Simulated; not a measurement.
# Cd2Cl2O2H2, PBE: a self-consistent calculation at fixed positions

Program: an electronic-structure code (development build), plane waves with its own PAW datasets. The cell is strained, with displaced atoms. It was generated, and needn't be a real material.

## Input

Lengths are in Å, energies in eV and positions fractional. Keys for the starting density, mixing and convergence are left out.

```yaml
crystal:
  lattice:
    - [1.90011, 3.320275, -0.113901]
    - [-1.725262, 3.219326, -0.055744]
    - [-0.163188, -0.274834, 10.087593]
  atoms:
    - { symbol: Cd, position: [0.343831, 0.311127, 0.998776] }
    - { symbol: Cd, position: [0.685458, 0.631172, 0.494157] }
    - { symbol: Cl, position: [0.323736, 0.359102, 0.351748] }
    - { symbol: Cl, position: [0.70426, 0.632064, 0.845707] }
    - { symbol: O, position: [0.975935, 0.012949, 0.097438] }
    - { symbol: O, position: [0.984419, 0.997508, 0.603856] }
    - { symbol: H, position: [0.98059, 0.010664, 0.009436] }
    - { symbol: H, position: [0.043854, 0.998466, 0.501446] }
kpoints:
  mp_grid: { grid: [6, 6, 2], shift: [0.0, 0.0, 0.5] }
magnetization:
  spin_polarized: false
scf:
  occupations: { method: fermi_dirac }
  lower_state_search: "off"
hamiltonian:
  pseudopotentials: { kind: paw }
  xc: pbe
basis:
  ecutwfc: 420
```

## Result

- Free energy: -19834.9069 eV per cell, -2479.3634 eV per atom (its zero depends on the PAW datasets)
- Energy extrapolated to zero smearing: -19834.9069 eV per cell
- Valence electrons: 68
- k-points at the start of the run: 36
- Spin: not polarised

Electrons near each atom are the smooth valence density's integral over a sphere (radii in Å: Cd 1.40, Cl 1.28, O 0.95, H 0.66). The spheres may overlap, only waves up to 11 Å⁻¹ are summed, and the values aren't ionic charges.

| Atom | Electrons |
|---|---|
| Cd 1 | 18.71 |
| Cd 2 | 18.75 |
| Cl 3 | 6.26 |
| Cl 4 | 6.23 |
| O 5 | 5.86 |
| O 6 | 5.65 |
| H 7 | 1.35 |
| H 8 | 0.90 |

Long-wave Fourier components of the smooth valence density, as its integral over the cell times exp(-iG·r), in electrons:

| h k l | d, Å | Re | Im |
|---|---|---|---|
| 0 0 1 | 10.074 | -0.05 | -0.25 |
| 0 0 2 | 5.037 | 35.0 | 1.26 |
| 0 0 3 | 3.358 | 0.45 | -1.98 |
| 1 1 0 | 3.263 | -6.79 | -0.24 |
| 1 0 0 | 3.240 | -5.76 | 2.57 |
| 1 1 -1 | 3.152 | -6.88 | 20.4 |
| 1 0 -1 | 3.133 | 3.19 | -20.4 |
| 0 1 0 | 3.096 | -9.01 | -3.12 |
| 1 1 1 | 3.058 | 2.32 | 19.8 |
| 1 0 1 | 3.038 | -6.31 | -18.7 |
| 0 1 1 | 2.961 | 0.18 | -19.2 |
| 0 1 -1 | 2.959 | 8.12 | -19.7 |
| 1 1 -2 | 2.806 | -9.09 | 10.7 |
| 1 0 -2 | 2.792 | -8.06 | 12.0 |

This state isn't known to be the ground state.
